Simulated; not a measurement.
# N2Nb2Cr2, r2SCAN: a self-consistent calculation at fixed positions

Program: an electronic-structure code (development build), plane waves with its own PAW datasets. The cell matches entry 1528599 of the Crystallography Open Database, at 1.004 times its volume per atom.

## Input

Lengths are in Å, energies in eV and positions fractional. Keys for the starting density, mixing and convergence are left out.

```yaml
crystal:
  lattice:
    - [3.041263, 0.0, 0.0]
    - [0.0, 3.041263, 0.0]
    - [0.0, 0.0, 7.401374]
  atoms:
    - { symbol: "N", position: [0.0, 0.5, 0.35] }
    - { symbol: "N", position: [0.5, 0.0, 0.65] }
    - { symbol: Nb, position: [0.0, 0.5, 0.669] }
    - { symbol: Nb, position: [0.5, 0.0, 0.331] }
    - { symbol: Cr, position: [0.0, 0.5, 0.088] }
    - { symbol: Cr, position: [0.5, 0.0, 0.912] }
kpoints:
  mp_grid: { grid: [6, 6, 3], shift: [0.0, 0.0, 0.5] }
magnetization:
  spin_polarized: false
scf:
  occupations: { method: gaussian, width: 0.1219 }
  lower_state_search: "off"
hamiltonian:
  pseudopotentials: { kind: paw }
  xc: r2scan
basis:
  ecutwfc: 500
```

## Result

- Free energy: -16666.8837 eV per cell, -2777.8140 eV per atom (its zero depends on the PAW datasets)
- Energy extrapolated to zero smearing: -16666.8693 eV per cell
- Valence electrons: 64
- k-points at the start of the run: 20
- Spin: not polarised

Electrons near each atom are the smooth valence density's integral over a sphere (radii in Å: N 1.02, Nb 1.40, Cr 1.40). The spheres may overlap, only waves up to 11 Å⁻¹ are summed, and the values aren't ionic charges.

| Atom | Electrons |
|---|---|
| N 1 | 5.18 |
| N 2 | 5.18 |
| Nb 3 | 11.69 |
| Nb 4 | 11.69 |
| Cr 5 | 13.92 |
| Cr 6 | 13.92 |

Long-wave Fourier components of the smooth valence density, as its integral over the cell times exp(-iG·r), in electrons:

| h k l | d, Å | Re | Im |
|---|---|---|---|
| 0 0 1 | 7.401 | 5.51 | 0.00 |
| 0 0 2 | 3.701 | -1.54 | 0.00 |
| 0 1 1 | 2.813 | 0.00 | 3.62 |
| 0 1 -1 | 2.813 | 0.00 | -3.62 |
| 1 0 1 | 2.813 | 0.00 | -3.62 |
| 1 0 -1 | 2.813 | 0.00 | 3.62 |
| 0 0 3 | 2.467 | 14.4 | 0.00 |
| 0 1 2 | 2.350 | 0.00 | 16.9 |
| 0 1 -2 | 2.350 | 0.00 | -16.9 |
| 1 0 2 | 2.350 | 0.00 | -16.9 |
| 1 0 -2 | 2.350 | 0.00 | 16.9 |
| 1 1 0 | 2.151 | -27.3 | 0.00 |
| 1 -1 0 | 2.151 | -27.3 | 0.00 |
| 1 1 1 | 2.065 | -5.03 | 0.00 |

This state isn't known to be the ground state.
